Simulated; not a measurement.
# Bi5Se7, r2SCAN: a self-consistent calculation at fixed positions

Program: an electronic-structure code (development build), plane waves with its own PAW datasets. The system is an isolated atom, molecule or cluster in a periodic box.

## Input

Lengths are in Å, energies in eV and positions fractional. Keys for the starting density, mixing and convergence are left out.

```yaml
crystal:
  lattice:
    - [13.340418, 0.0, 0.0]
    - [0.0, 13.327544, 0.0]
    - [0.0, 0.0, 15.426512]
  atoms:
    - { symbol: Bi, position: [0.409395282, 0.500747874, 0.485144819] }
    - { symbol: Se, position: [0.585501973, 0.423435626, 0.517299961] }
    - { symbol: Se, position: [0.407143912, 0.555553274, 0.655963706] }
    - { symbol: Bi, position: [0.591717556, 0.505877229, 0.699860829] }
    - { symbol: Se, position: [0.509673218, 0.67262603, 0.437756336] }
    - { symbol: Bi, position: [0.690541455, 0.62302789, 0.478704612] }
    - { symbol: Se, position: [0.622427217, 0.690242515, 0.632307231] }
    - { symbol: Bi, position: [0.309458545, 0.381408095, 0.703000086] }
    - { symbol: Bi, position: [0.511418477, 0.622498449, 0.267611133] }
    - { symbol: Se, position: [0.68673106, 0.538444549, 0.297853094] }
    - { symbol: Se, position: [0.484622304, 0.309757485, 0.732388867] }
    - { symbol: Se, position: [0.431901877, 0.416660143, 0.312056766] }
kpoints:
  mp_grid: { grid: [1, 1, 1], shift: [0.0, 0.0, 0.0] }
magnetization:
  spin_polarized: true
scf:
  occupations: { method: fermi_dirac }
hamiltonian:
  pseudopotentials: { kind: paw }
  xc: r2scan
basis:
  ecutwfc: 500
```

## Result

- Free energy: -100400.3135 eV per cell, -8366.6928 eV per atom (its zero depends on the PAW datasets)
- Energy extrapolated to zero smearing: -100400.2661 eV per cell
- Valence electrons: 187
- k-points at the start of the run: 1
- Spin: collinear
- Total spin moment of the cell: about 0.8 μB

Electrons near each atom are the smooth valence density's integral over a sphere (radii in Å: Bi 1.40, Se 1.40). The spheres may overlap, only waves up to 11 Å⁻¹ are summed, and the values aren't ionic charges. The spin moments are the program's own, from other spheres that don't overlap.

| Atom | Electrons | Spin moment, μB |
|---|---|---|
| Bi 1 | 12.76 | 0.01 |
| Se 2 | 14.90 | 0.02 |
| Se 3 | 15.06 | 0.00 |
| Bi 4 | 12.70 | 0.00 |
| Se 5 | 15.09 | 0.01 |
| Bi 6 | 12.72 | -0.01 |
| Se 7 | 15.00 | -0.01 |
| Bi 8 | 12.77 | 0.13 |
| Bi 9 | 12.72 | 0.00 |
| Se 10 | 14.90 | 0.02 |
| Se 11 | 14.93 | 0.11 |
| Se 12 | 14.79 | 0.02 |

Long-wave Fourier components of the smooth valence density, as its integral over the cell times exp(-iG·r), in electrons:

| h k l | d, Å | Re | Im |
|---|---|---|---|
| 0 0 1 | 15.427 | -101 | 16.3 |
| 1 0 0 | 13.340 | -138 | 18.8 |
| 0 1 0 | 13.328 | -136 | 18.5 |
| 1 0 1 | 10.091 | 89.3 | -28.4 |
| 1 0 -1 | 10.091 | 59.2 | -5.31 |
| 0 1 1 | 10.085 | 95.1 | -26.9 |
| 0 1 -1 | 10.085 | 53.4 | -18.8 |
| 1 1 0 | 9.428 | 67.8 | -23.7 |
| 1 -1 0 | 9.428 | 129 | 0.62 |
| 1 1 1 | 8.045 | -69.2 | 21.6 |
| 1 1 -1 | 8.045 | -8.00 | 26.7 |
| 1 -1 1 | 8.045 | -68.7 | 2.48 |
| 1 -1 -1 | 8.045 | -71.3 | -16.1 |
| 0 0 2 | 7.713 | -28.7 | -12.1 |

This state isn't known to be the ground state.
